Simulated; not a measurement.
# TmBeH3, r2SCAN: a self-consistent calculation at fixed positions

Program: an electronic-structure code (development build), plane waves with its own PAW datasets. The cell is a known structure type with other elements put in, then strained and with its atoms displaced. It was generated, and needn't be a real material.

## Input

Lengths are in Å, energies in eV and positions fractional. Keys for the starting density, mixing and convergence are left out.

```yaml
crystal:
  lattice:
    - [3.398187, -0.021707, 0.01506]
    - [-0.021707, 3.343728, -0.055688]
    - [0.01506, -0.055688, 3.436304]
  atoms:
    - { symbol: Tm, position: [0.475736, 0.42634, 0.567375] }
    - { symbol: Be, position: [0.055829, 0.043693, 0.990192] }
    - { symbol: H, position: [0.007428, 0.061944, 0.55233] }
    - { symbol: H, position: [0.500253, 0.982415, 0.011828] }
    - { symbol: H, position: [0.982303, 0.45381, 0.993574] }
kpoints:
  mp_grid: { grid: [5, 5, 5], shift: [0.5, 0.5, 0.0] }
magnetization:
  spin_polarized: false
scf:
  occupations: { method: gaussian, width: 0.0127 }
  lower_state_search: standard
hamiltonian:
  pseudopotentials: { kind: paw }
  xc: r2scan
basis:
  ecutwfc: 500
```

## Result

- Free energy: -13063.5327 eV per cell, -2612.7065 eV per atom (its zero depends on the PAW datasets)
- Energy extrapolated to zero smearing: -13063.5326 eV per cell
- Valence electrons: 28
- k-points at the start of the run: 63
- Spin: not polarised

Electrons near each atom are the smooth valence density's integral over a sphere (radii in Å: Tm 1.40, Be 1.31, H 0.66). The spheres may overlap, only waves up to 11 Å⁻¹ are summed, and the values aren't ionic charges.

| Atom | Electrons |
|---|---|
| Tm 1 | 21.24 |
| Be 2 | 2.59 |
| H 3 | 0.73 |
| H 4 | 0.71 |
| H 5 | 0.74 |

Long-wave Fourier components of the smooth valence density, as its integral over the cell times exp(-iG·r), in electrons:

| h k l | d, Å | Re | Im |
|---|---|---|---|
| 0 0 1 | 3.435 | -13.9 | 7.36 |
| 1 0 0 | 3.398 | -15.2 | -2.87 |
| 0 1 0 | 3.342 | -13.6 | -8.28 |
| 0 1 -1 | 2.436 | 8.40 | 10.6 |
| 1 0 1 | 2.426 | 13.0 | -3.43 |
| 1 0 -1 | 2.405 | 11.1 | 7.14 |
| 1 -1 0 | 2.398 | 12.7 | -3.82 |
| 1 1 0 | 2.368 | 10.6 | 7.06 |
| 0 1 1 | 2.357 | 13.3 | 0.69 |
| 1 -1 1 | 1.994 | -10.0 | 7.98 |
| 1 1 -1 | 1.965 | -7.23 | -10.2 |
| 1 -1 -1 | 1.940 | -12.5 | -1.45 |
| 1 1 1 | 1.934 | -12.3 | -2.09 |
| 0 0 2 | 1.717 | 7.48 | -7.63 |

This state isn't known to be the ground state.
